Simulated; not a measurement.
# Cu4F2, r2SCAN: a self-consistent calculation at fixed positions

Program: an electronic-structure code (development build), plane waves with its own PAW datasets. The cell is a known structure type with other elements put in, at an estimated volume. It was generated, and needn't be a real material.

## Input

Lengths are in Å, energies in eV and positions fractional. Keys for the starting density, mixing and convergence are left out.

```yaml
crystal:
  lattice:
    - [-1.920634, 3.072212, 3.255894]
    - [3.841268, 0.0, 0.0]
    - [1.920634, 3.072212, -3.255894]
  atoms:
    - { symbol: Cu, position: [0.214, 0.162, 0.89] }
    - { symbol: Cu, position: [0.61, 0.162, 0.286] }
    - { symbol: Cu, position: [0.786, 0.838, 0.11] }
    - { symbol: Cu, position: [0.39, 0.838, 0.714] }
    - { symbol: F, position: [0.796, 0.546, 0.704] }
    - { symbol: F, position: [0.204, 0.454, 0.296] }
kpoints:
  mp_grid: { grid: [4, 5, 4], shift: [0.5, 0.0, 0.5] }
magnetization:
  spin_polarized: false
scf:
  occupations: { method: fermi_dirac }
  lower_state_search: "off"
hamiltonian:
  pseudopotentials: { kind: paw }
  xc: r2scan
basis:
  ecutwfc: 500
```

## Result

- Free energy: -28138.7010 eV per cell, -4689.7835 eV per atom (its zero depends on the PAW datasets)
- Energy extrapolated to zero smearing: -28138.6819 eV per cell
- Valence electrons: 90
- k-points at the start of the run: 26
- Spin: not polarised

Electrons near each atom are the smooth valence density's integral over a sphere (radii in Å: Cu 1.40, F 0.96). The spheres may overlap, only waves up to 11 Å⁻¹ are summed, and the values aren't ionic charges.

| Atom | Electrons |
|---|---|
| Cu 1 | 18.57 |
| Cu 2 | 18.57 |
| Cu 3 | 18.57 |
| Cu 4 | 18.57 |
| F 5 | 6.62 |
| F 6 | 6.62 |

Long-wave Fourier components of the smooth valence density, as its integral over the cell times exp(-iG·r), in electrons:

| h k l | d, Å | Re | Im |
|---|---|---|---|
| 0 0 1 | 4.469 | 14.6 | 0.00 |
| 1 0 0 | 4.469 | -14.6 | 0.00 |
| 0 1 0 | 3.308 | 20.8 | 0.00 |
| 1 -1 -1 | 3.308 | 20.8 | 0.00 |
| 1 0 -1 | 3.256 | -17.5 | 0.00 |
| 1 0 1 | 3.072 | 35.5 | 0.00 |
| 0 1 -1 | 2.303 | 19.6 | 0.00 |
| 1 1 0 | 2.303 | -19.6 | 0.00 |
| 1 -1 -2 | 2.303 | 19.6 | 0.00 |
| 2 -1 -1 | 2.303 | -19.6 | 0.00 |
| 0 1 2 | 2.251 | 29.4 | 0.00 |
| 1 1 1 | 2.251 | 29.4 | 0.00 |
| 1 -1 1 | 2.251 | 29.4 | 0.00 |
| 2 -1 0 | 2.251 | 29.4 | 0.00 |

This state isn't known to be the ground state.
